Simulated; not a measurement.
# Se16Ba7KHg8, a composed functional: a self-consistent calculation at fixed positions

Program: an electronic-structure code (development build), plane waves with its own PAW datasets. The cell is a crystal's, with a point defect. It was generated, and needn't be a real material. It carries a charge of +2 e.

## Input

Lengths are in Å, energies in eV and positions fractional. Keys for the starting density, mixing and convergence are left out.

```yaml
crystal:
  lattice:
    - [7.456701, 4.231737, -0.009671]
    - [0.038351, 8.396488, 0.034057]
    - [-0.051062, 0.056881, 14.361611]
  atoms:
    - { symbol: Se, position: [0.393047, 0.427375, 0.260527] }
    - { symbol: Se, position: [0.39626, 0.924777, 0.255026] }
    - { symbol: Se, position: [0.099166, 0.324415, 0.756399] }
    - { symbol: Se, position: [0.10433, 0.82446, 0.759975] }
    - { symbol: Se, position: [0.90157, 0.173005, 0.242933] }
    - { symbol: Se, position: [0.897205, 0.679688, 0.241979] }
    - { symbol: Se, position: [0.603335, 0.069654, 0.740636] }
    - { symbol: Se, position: [0.60516, 0.568524, 0.739269] }
    - { symbol: Ba, position: [0.132588, 0.308149, 0.361217] }
    - { symbol: K, position: [0.138745, 0.80248, 0.353739] }
    - { symbol: Ba, position: [0.368832, 0.437504, 0.855586] }
    - { symbol: Ba, position: [0.368856, 0.939339, 0.857721] }
    - { symbol: Ba, position: [0.627063, 0.063752, 0.142738] }
    - { symbol: Ba, position: [0.639613, 0.560651, 0.142368] }
    - { symbol: Ba, position: [0.86475, 0.19037, 0.642156] }
    - { symbol: Ba, position: [0.867991, 0.701149, 0.638211] }
    - { symbol: Se, position: [0.23321, 0.255549, 0.025526] }
    - { symbol: Se, position: [0.239723, 0.756323, 0.027283] }
    - { symbol: Se, position: [0.259353, 0.492429, 0.524401] }
    - { symbol: Se, position: [0.264594, 0.989752, 0.523363] }
    - { symbol: Se, position: [0.7391, 0.999207, 0.476729] }
    - { symbol: Se, position: [0.738585, 0.502054, 0.472656] }
    - { symbol: Se, position: [0.758901, 0.244547, 0.977596] }
    - { symbol: Se, position: [0.761227, 0.740347, 0.974456] }
    - { symbol: Hg, position: [0.121282, 0.062035, 0.108656] }
    - { symbol: Hg, position: [0.126677, 0.563288, 0.105698] }
    - { symbol: Hg, position: [0.373359, 0.192643, 0.606619] }
    - { symbol: Hg, position: [0.380557, 0.684586, 0.610408] }
    - { symbol: Hg, position: [0.629831, 0.311477, 0.390586] }
    - { symbol: Hg, position: [0.623246, 0.813952, 0.393913] }
    - { symbol: Hg, position: [0.881248, 0.436497, 0.887981] }
    - { symbol: Hg, position: [0.882034, 0.926713, 0.889674] }
kpoints:
  mp_grid: { grid: [3, 3, 2], shift: [0.0, 0.0, 0.5] }
magnetization:
  spin_polarized: false
scf:
  occupations: { method: fermi_dirac, width: 0.0527 }
  lower_state_search: "off"
hamiltonian:
  pseudopotentials: { kind: paw }
  xc: { exchange: slater, correlation: pbe }
total_charge: 2
basis:
  ecutwfc: 420
```

## Result

- Free energy: -234480.3063 eV per cell, -7327.5096 eV per atom (its zero depends on the PAW datasets)
- Energy extrapolated to zero smearing: -234480.2199 eV per cell
- Valence electrons: 493
- k-points at the start of the run: 9
- Spin: not polarised

Electrons near each atom are the smooth valence density's integral over a sphere (radii in Å: Se 1.40, Ba 1.40, K 1.40, Hg 1.40). The spheres may overlap, only waves up to 11 Å⁻¹ are summed, and the values aren't ionic charges.

| Atom | Electrons |
|---|---|
| Se 1 | 14.92 |
| Se 2 | 14.91 |
| Se 3 | 14.99 |
| Se 4 | 15.01 |
| Se 5 | 14.93 |
| Se 6 | 14.91 |
| Se 7 | 14.98 |
| Se 8 | 15.01 |
| Ba 9 | 7.34 |
| K 10 | 7.86 |
| Ba 11 | 7.33 |
| Ba 12 | 7.34 |
| Ba 13 | 7.34 |
| Ba 14 | 7.34 |
| Ba 15 | 7.34 |
| Ba 16 | 7.34 |
| Se 17 | 14.97 |
| Se 18 | 14.98 |
| Se 19 | 14.95 |
| Se 20 | 14.91 |
| Se 21 | 14.95 |
| Se 22 | 14.98 |
| Se 23 | 14.90 |
| Se 24 | 14.96 |
| Hg 25 | 18.64 |
| Hg 26 | 18.61 |
| Hg 27 | 18.63 |
| Hg 28 | 18.63 |
| Hg 29 | 18.62 |
| Hg 30 | 18.62 |
| Hg 31 | 18.62 |
| Hg 32 | 18.60 |

Long-wave Fourier components of the smooth valence density, as the integral over the cell of the density times exp(-iG·r), in electrons:

| h k l | d, Å | Re | Im |
|---|---|---|---|
| 0 0 1 | 14.361 | -0.63 | 0.58 |
| 1 0 0 | 7.437 | 1.64 | -0.51 |
| 1 1 0 | 7.340 | -0.61 | -0.28 |
| 0 1 0 | 7.283 | -0.73 | 1.54 |
| 0 0 2 | 7.181 | 10.7 | -0.89 |
| 1 0 -1 | 6.624 | 68.1 | -1.71 |
| 1 0 1 | 6.585 | 66.2 | -1.56 |
| 1 1 1 | 6.545 | -0.29 | -1.77 |
| 1 1 -1 | 6.527 | 1.09 | 0.79 |
| 0 1 1 | 6.523 | 0.00 | -0.06 |
| 0 1 -1 | 6.468 | 0.43 | 2.32 |
| 1 0 -2 | 5.184 | 79.0 | -2.26 |
| 1 0 2 | 5.147 | -80.6 | 2.22 |
| 1 1 2 | 5.142 | -2.84 | -0.42 |

This state isn't known to be the ground state.
